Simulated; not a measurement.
# Ba3Cd2Zn4, a composed functional: a self-consistent calculation at fixed positions

Program: an electronic-structure code (development build), plane waves with its own PAW datasets. The cell is a known structure type with other elements put in, at an estimated volume. It was generated, and needn't be a real material.

## Input

Lengths are in Å, energies in eV and positions fractional. Keys for the starting density, mixing and convergence are left out.

```yaml
crystal:
  lattice:
    - [0.0, 4.501613, 0.0]
    - [8.247224, -2.250807, 0.0]
    - [2.686587, 0.0, -6.578691]
  atoms:
    - { symbol: Ba, position: [0.14194, 0.28388, 0.40969] }
    - { symbol: Ba, position: [0.85806, 0.71612, 0.59031] }
    - { symbol: Ba, position: [0.0, 0.0, 0.0] }
    - { symbol: Cd, position: [0.33167, 0.66334, 0.97174] }
    - { symbol: Cd, position: [0.66833, 0.33666, 0.02826] }
    - { symbol: Zn, position: [0.20771, 0.41542, 0.80346] }
    - { symbol: Zn, position: [0.79229, 0.58458, 0.19654] }
    - { symbol: Zn, position: [0.49775, 0.9955, 0.68486] }
    - { symbol: Zn, position: [0.50225, 0.0045, 0.31514] }
kpoints:
  mp_grid: { grid: [4, 3, 3], shift: [0.5, 0.5, 0.5] }
magnetization:
  spin_polarized: false
scf:
  occupations: { method: fermi_dirac }
  lower_state_search: "off"
hamiltonian:
  pseudopotentials: { kind: paw }
  xc:
    exchange: { pbe: { weight: 1.0, kappa: 1.15, mu: 0.2583 } }
    correlation: pbesol
basis:
  ecutwfc: 420
```

## Result

- Free energy: -48000.7631 eV per cell, -5333.4181 eV per atom (its zero depends on the PAW datasets)
- Energy extrapolated to zero smearing: -48000.6473 eV per cell
- Valence electrons: 118
- k-points at the start of the run: 18
- Spin: not polarised

Electrons near each atom are the smooth valence density's integral over a sphere (radii in Å: Ba 1.40, Cd 1.40, Zn 1.40). The spheres may overlap, only waves up to 11 Å⁻¹ are summed, and the values aren't ionic charges.

| Atom | Electrons |
|---|---|
| Ba 1 | 7.42 |
| Ba 2 | 7.42 |
| Ba 3 | 7.48 |
| Cd 4 | 18.88 |
| Cd 5 | 18.88 |
| Zn 6 | 11.25 |
| Zn 7 | 11.25 |
| Zn 8 | 11.22 |
| Zn 9 | 11.22 |

Long-wave Fourier components of the smooth valence density, as its integral over the cell times exp(-iG·r), in electrons:

| h k l | d, Å | Re | Im |
|---|---|---|---|
| 0 1 0 | 7.635 | -11.5 | 0.00 |
| 0 0 1 | 6.579 | 29.1 | 0.00 |
| 0 1 1 | 6.299 | -26.5 | 0.00 |
| 1 0 0 | 4.318 | -18.0 | 0.00 |
| 1 -1 0 | 4.318 | -18.0 | 0.00 |
| 0 1 -1 | 4.252 | -20.7 | 0.00 |
| 0 2 1 | 4.029 | -15.6 | 0.00 |
| 0 2 0 | 3.818 | 9.80 | 0.00 |
| 1 0 1 | 3.801 | 12.1 | 0.00 |
| 1 -1 -1 | 3.801 | 12.1 | 0.00 |
| 0 1 2 | 3.547 | -5.69 | 0.00 |
| 1 -1 1 | 3.445 | -23.3 | 0.00 |
| 1 0 -1 | 3.445 | -23.3 | 0.00 |
| 1 1 0 | 3.372 | -5.02 | 0.00 |

This state isn't known to be the ground state.
